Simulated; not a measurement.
# Rh3Tm3Gd3, a composed functional: a self-consistent calculation at fixed positions

Program: an electronic-structure code (development build), plane waves with its own PAW datasets. The cell is a known structure type with other elements put in, at an estimated volume. It was generated, and needn't be a real material.

## Input

Lengths are in Å, energies in eV and positions fractional. Keys for the starting density, mixing and convergence are left out.

```yaml
crystal:
  lattice:
    - [7.451628, 0.0, 0.0]
    - [-3.725814, 6.453302, 0.0]
    - [0.0, 0.0, 3.825618]
  atoms:
    - { symbol: Rh, position: [0.6667, 0.3333, 0.5] }
    - { symbol: Rh, position: [0.3333, 0.6667, 0.5] }
    - { symbol: Tm, position: [0.25849, 0.0, 0.5] }
    - { symbol: Tm, position: [0.74151, 0.74151, 0.5] }
    - { symbol: Tm, position: [0.0, 0.25849, 0.5] }
    - { symbol: Rh, position: [0.0, 0.0, 0.0] }
    - { symbol: Gd, position: [0.59265, 0.0, 0.0] }
    - { symbol: Gd, position: [0.40735, 0.40735, 0.0] }
    - { symbol: Gd, position: [0.0, 0.59265, 0.0] }
kpoints:
  mp_grid: { grid: [3, 3, 5], shift: [0.0, 0.0, 0.0] }
magnetization:
  spin_polarized: false
scf:
  occupations: { method: fermi_dirac }
  lower_state_search: "off"
hamiltonian:
  pseudopotentials: { kind: paw }
  xc: { exchange: { rpw86: 0.81, b88: 0.19 }, correlation: pbesol }
basis:
  ecutwfc: 420
```

## Result

- Free energy: -86497.9552 eV per cell, -9610.8839 eV per atom (its zero depends on the PAW datasets)
- Energy extrapolated to zero smearing: -86496.5565 eV per cell
- Valence electrons: 174
- k-points at the start of the run: 12
- Spin: not polarised

Electrons near each atom are the smooth valence density's integral over a sphere (radii in Å: Rh 1.40, Tm 1.40, Gd 1.40). The spheres may overlap, only waves up to 11 Å⁻¹ are summed, and the values aren't ionic charges.

| Atom | Electrons |
|---|---|
| Rh 1 | 16.42 |
| Rh 2 | 16.42 |
| Tm 3 | 21.24 |
| Tm 4 | 21.24 |
| Tm 5 | 21.24 |
| Rh 6 | 16.61 |
| Gd 7 | 16.07 |
| Gd 8 | 16.07 |
| Gd 9 | 16.07 |

Long-wave Fourier components of the smooth valence density, as its integral over the cell times exp(-iG·r), in electrons:

| h k l | d, Å | Re | Im |
|---|---|---|---|
| 0 1 0 | 6.453 | 8.08 | 0.00 |
| 1 0 0 | 6.453 | 8.08 | 0.00 |
| 1 -1 0 | 6.453 | 8.06 | 0.00 |
| 0 0 1 | 3.826 | -28.5 | 0.00 |
| 1 1 0 | 3.726 | 2.55 | -12.1 |
| 1 -2 0 | 3.726 | 2.55 | -12.1 |
| 2 -1 0 | 3.726 | 2.55 | 12.1 |
| 0 1 1 | 3.291 | 0.72 | 0.00 |
| 0 1 -1 | 3.291 | 0.72 | 0.00 |
| 1 0 1 | 3.291 | 0.72 | 0.00 |
| 1 0 -1 | 3.291 | 0.72 | 0.00 |
| 1 -1 1 | 3.291 | 0.73 | 0.00 |
| 1 -1 -1 | 3.291 | 0.73 | 0.00 |
| 0 2 0 | 3.227 | 3.78 | 0.00 |

A later search on this cell and these settings reached a state 13 meV per atom lower, so the state above isn't the ground state.
